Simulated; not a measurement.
# Bi4Sm2Au4Te2Na2, PBE: a self-consistent calculation at fixed positions

Program: an electronic-structure code (development build), plane waves with its own PAW datasets. The cell is a stack of two films. It was generated, and needn't be a real material.

## Input

Lengths are in Å, energies in eV and positions fractional. Keys for the starting density, mixing and convergence are left out.

```yaml
crystal:
  lattice:
    - [8.994032, -0.216858, -0.056447]
    - [-0.109036, 4.663387, 0.00237]
    - [-0.058301, 0.004869, 9.222726]
  atoms:
    - { symbol: Bi, position: [0.173381, 0.290423, 0.399062] }
    - { symbol: Bi, position: [0.550933, 0.802004, 0.123122] }
    - { symbol: Sm, position: [0.161547, 0.746763, 0.129289] }
    - { symbol: Sm, position: [0.610675, 0.242948, 0.405739] }
    - { symbol: Bi, position: [0.864248, 0.770728, 0.391732] }
    - { symbol: Bi, position: [0.869057, 0.273175, 0.131417] }
    - { symbol: Au, position: [0.368489, 0.772505, 0.393255] }
    - { symbol: Au, position: [0.391694, 0.26871, 0.148363] }
    - { symbol: Te, position: [0.969437, 0.651732, 0.611244] }
    - { symbol: Te, position: [0.473065, 0.581018, 0.87583] }
    - { symbol: Au, position: [0.478573, 0.613407, 0.624154] }
    - { symbol: Au, position: [0.973845, 0.610798, 0.868654] }
    - { symbol: Na, position: [0.210061, 0.080997, 0.747584] }
    - { symbol: Na, position: [0.726461, 0.088624, 0.719978] }
kpoints:
  mp_grid: { grid: [2, 4, 2], shift: [0.0, 0.0, 0.0] }
magnetization:
  spin_polarized: false
scf:
  occupations: { method: fermi_dirac }
  lower_state_search: "off"
hamiltonian:
  pseudopotentials: { kind: paw }
  xc: pbe
basis:
  ecutwfc: 420
```

## Result

- Free energy: -135595.0172 eV per cell, -9685.3584 eV per atom (its zero depends on the PAW datasets)
- Energy extrapolated to zero smearing: -135594.1302 eV per cell
- Valence electrons: 218
- k-points at the start of the run: 12
- Spin: not polarised

Electrons near each atom are the smooth valence density's integral over a sphere (radii in Å: Bi 1.40, Sm 1.40, Au 1.40, Te 1.40, Na 1.40). The spheres may overlap, only waves up to 11 Å⁻¹ are summed, and the values aren't ionic charges.

| Atom | Electrons |
|---|---|
| Bi 1 | 12.84 |
| Bi 2 | 13.03 |
| Sm 3 | 13.70 |
| Sm 4 | 13.74 |
| Bi 5 | 13.22 |
| Bi 6 | 12.79 |
| Au 7 | 18.02 |
| Au 8 | 17.96 |
| Te 9 | 14.62 |
| Te 10 | 14.43 |
| Au 11 | 18.15 |
| Au 12 | 17.97 |
| Na 13 | 8.19 |
| Na 14 | 8.21 |

Long-wave Fourier components of the smooth valence density, as its integral over the cell times exp(-iG·r), in electrons:

| h k l | d, Å | Re | Im |
|---|---|---|---|
| 0 0 1 | 9.222 | -11.2 | -18.4 |
| 1 0 0 | 8.986 | -17.1 | -13.9 |
| 1 0 -1 | 6.477 | 15.3 | -14.5 |
| 1 0 1 | 6.396 | -7.39 | 9.70 |
| 0 1 0 | 4.659 | -27.3 | 28.3 |
| 0 0 2 | 4.611 | -5.69 | -4.13 |
| 2 0 0 | 4.493 | 37.2 | 26.0 |
| 1 -1 0 | 4.219 | -6.15 | -1.53 |
| 0 1 1 | 4.160 | -21.4 | -21.5 |
| 0 1 -1 | 4.158 | 13.4 | 9.66 |
| 1 0 -2 | 4.124 | -0.65 | -5.32 |
| 1 0 2 | 4.082 | -0.79 | 9.87 |
| 2 0 -1 | 4.059 | 3.60 | -20.1 |
| 1 1 0 | 4.058 | 3.89 | 8.17 |

This state isn't known to be the ground state.
